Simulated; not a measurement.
# I2O8Rb2, a composed functional: a self-consistent calculation at fixed positions

Program: an electronic-structure code (development build), plane waves with its own PAW datasets. The cell is strained, with displaced atoms. It was generated, and needn't be a real material.

## Input

Lengths are in Å, energies in eV and positions fractional. Keys for the starting density, mixing and convergence are left out.

```yaml
crystal:
  lattice:
    - [0.078755, 6.098327, -0.01444]
    - [5.792146, 0.078755, -0.123813]
    - [3.071836, 3.104447, -6.786258]
  atoms:
    - { symbol: I, position: [0.882047, 0.615767, 0.751034] }
    - { symbol: I, position: [0.135156, 0.377243, 0.251212] }
    - { symbol: O, position: [0.253221, 0.189326, 0.401092] }
    - { symbol: O, position: [0.675154, 0.325175, 0.899] }
    - { symbol: O, position: [0.837221, 0.428376, 0.395985] }
    - { symbol: O, position: [0.930129, 0.768454, 0.905333] }
    - { symbol: O, position: [0.735056, 0.82554, 0.594732] }
    - { symbol: O, position: [0.311198, 0.666893, 0.095759] }
    - { symbol: O, position: [0.170945, 0.583242, 0.59674] }
    - { symbol: O, position: [0.08426, 0.237887, 0.095867] }
    - { symbol: Rb, position: [0.374309, 0.111967, 0.756787] }
    - { symbol: Rb, position: [0.632142, 0.886556, 0.251619] }
kpoints:
  mp_grid: { grid: [3, 4, 3], shift: [0.5, 0.5, 0.5] }
magnetization:
  spin_polarized: false
scf:
  occupations: { method: fermi_dirac }
  lower_state_search: "off"
hamiltonian:
  pseudopotentials: { kind: paw }
  xc: { exchange: r2scan, correlation: pbe }
basis:
  ecutwfc: 500
```

## Result

- Free energy: -26146.5096 eV per cell, -2178.8758 eV per atom (its zero depends on the PAW datasets)
- Energy extrapolated to zero smearing: -26146.5096 eV per cell
- Valence electrons: 100
- k-points at the start of the run: 18
- Spin: not polarised

Electrons near each atom are the smooth valence density's integral over a sphere (radii in Å: I 1.40, O 0.95, Rb 1.40). The spheres may overlap, only waves up to 11 Å⁻¹ are summed, and the values aren't ionic charges.

| Atom | Electrons |
|---|---|
| I 1 | 16.28 |
| I 2 | 17.07 |
| O 3 | 5.91 |
| O 4 | 5.74 |
| O 5 | 5.71 |
| O 6 | 5.61 |
| O 7 | 5.66 |
| O 8 | 5.86 |
| O 9 | 5.75 |
| O 10 | 5.67 |
| Rb 11 | 7.48 |
| Rb 12 | 7.47 |

Long-wave Fourier components of the smooth valence density, as the integral over the cell of the density times exp(-iG·r), in electrons:

| h k l | d, Å | Re | Im |
|---|---|---|---|
| 0 0 1 | 6.713 | 0.39 | -0.23 |
| 1 0 1 | 5.559 | -18.9 | -0.52 |
| 1 0 0 | 5.543 | 20.1 | -1.61 |
| 0 1 1 | 5.396 | -18.3 | 0.00 |
| 0 1 0 | 5.236 | -19.0 | -0.38 |
| 1 1 1 | 4.254 | 2.23 | 1.55 |
| 1 -1 0 | 4.143 | -1.44 | 0.50 |
| 1 1 2 | 3.648 | 36.0 | -0.80 |
| 1 0 2 | 3.614 | -16.7 | 0.26 |
| 0 1 2 | 3.614 | 18.1 | 0.92 |
| 1 0 -1 | 3.601 | 17.0 | -0.55 |
| 1 -1 -1 | 3.569 | -36.3 | 1.08 |
| 1 1 0 | 3.540 | -35.3 | 1.84 |
| 1 -1 1 | 3.484 | 34.1 | -3.29 |

This state isn't known to be the ground state.
